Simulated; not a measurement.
# TaSe2Pb, a composed functional: a self-consistent calculation at fixed positions

Program: an electronic-structure code (development build), plane waves with its own PAW datasets. The cell matches entry 1537921 of the Crystallography Open Database, at 1.020 times its volume per atom.

## Input

Lengths are in Å, energies in eV and positions fractional. Keys for the starting density, mixing and convergence are left out.

```yaml
crystal:
  lattice:
    - [3.463299, 0.0, 0.0]
    - [-1.73165, 2.999308, 0.0]
    - [0.0, 0.0, 9.413327]
  atoms:
    - { symbol: Ta, position: [0.3333, 0.6667, 0.5] }
    - { symbol: Se, position: [0.0, 0.0, 0.31] }
    - { symbol: Se, position: [0.0, 0.0, 0.69] }
    - { symbol: Pb, position: [0.0, 0.0, 0.0] }
kpoints:
  mp_grid: { grid: [6, 6, 2], shift: [0.0, 0.0, 0.5] }
magnetization:
  spin_polarized: false
scf:
  occupations: { method: fermi_dirac }
  lower_state_search: "off"
hamiltonian:
  pseudopotentials: { kind: paw }
  xc: { exchange: r2scan, correlation: pbesol }
basis:
  ecutwfc: 500
```

## Result

- Free energy: -32863.0286 eV per cell, -8215.7572 eV per atom (its zero depends on the PAW datasets)
- Energy extrapolated to zero smearing: -32862.9939 eV per cell
- Valence electrons: 59
- k-points at the start of the run: 13
- Spin: not polarised

Electrons near each atom are the smooth valence density's integral over a sphere (radii in Å: Ta 1.40, Se 1.40, Pb 1.40). The spheres may overlap, only waves up to 11 Å⁻¹ are summed, and the values aren't ionic charges.

| Atom | Electrons |
|---|---|
| Ta 1 | 11.01 |
| Se 2 | 15.20 |
| Se 3 | 15.20 |
| Pb 4 | 11.90 |

Long-wave Fourier components of the smooth valence density, as its integral over the cell times exp(-iG·r), in electrons:

| h k l | d, Å | Re | Im |
|---|---|---|---|
| 0 0 1 | 9.413 | -10.3 | 0.00 |
| 0 0 2 | 4.707 | 0.32 | 0.00 |
| 0 0 3 | 3.138 | 21.5 | 0.00 |
| 1 0 0 | 2.999 | 26.0 | -5.63 |
| 0 1 0 | 2.999 | 26.0 | 5.63 |
| 1 -1 0 | 2.999 | 26.0 | 5.63 |
| 1 0 1 | 2.858 | 2.36 | 5.28 |
| 1 0 -1 | 2.858 | 2.36 | 5.28 |
| 0 1 1 | 2.858 | 2.36 | -5.28 |
| 0 1 -1 | 2.858 | 2.36 | -5.28 |
| 1 -1 1 | 2.858 | 2.37 | -5.28 |
| 1 -1 -1 | 2.858 | 2.37 | -5.28 |
| 0 1 2 | 2.529 | -10.5 | 4.44 |
| 0 1 -2 | 2.529 | -10.5 | 4.44 |

This state isn't known to be the ground state.
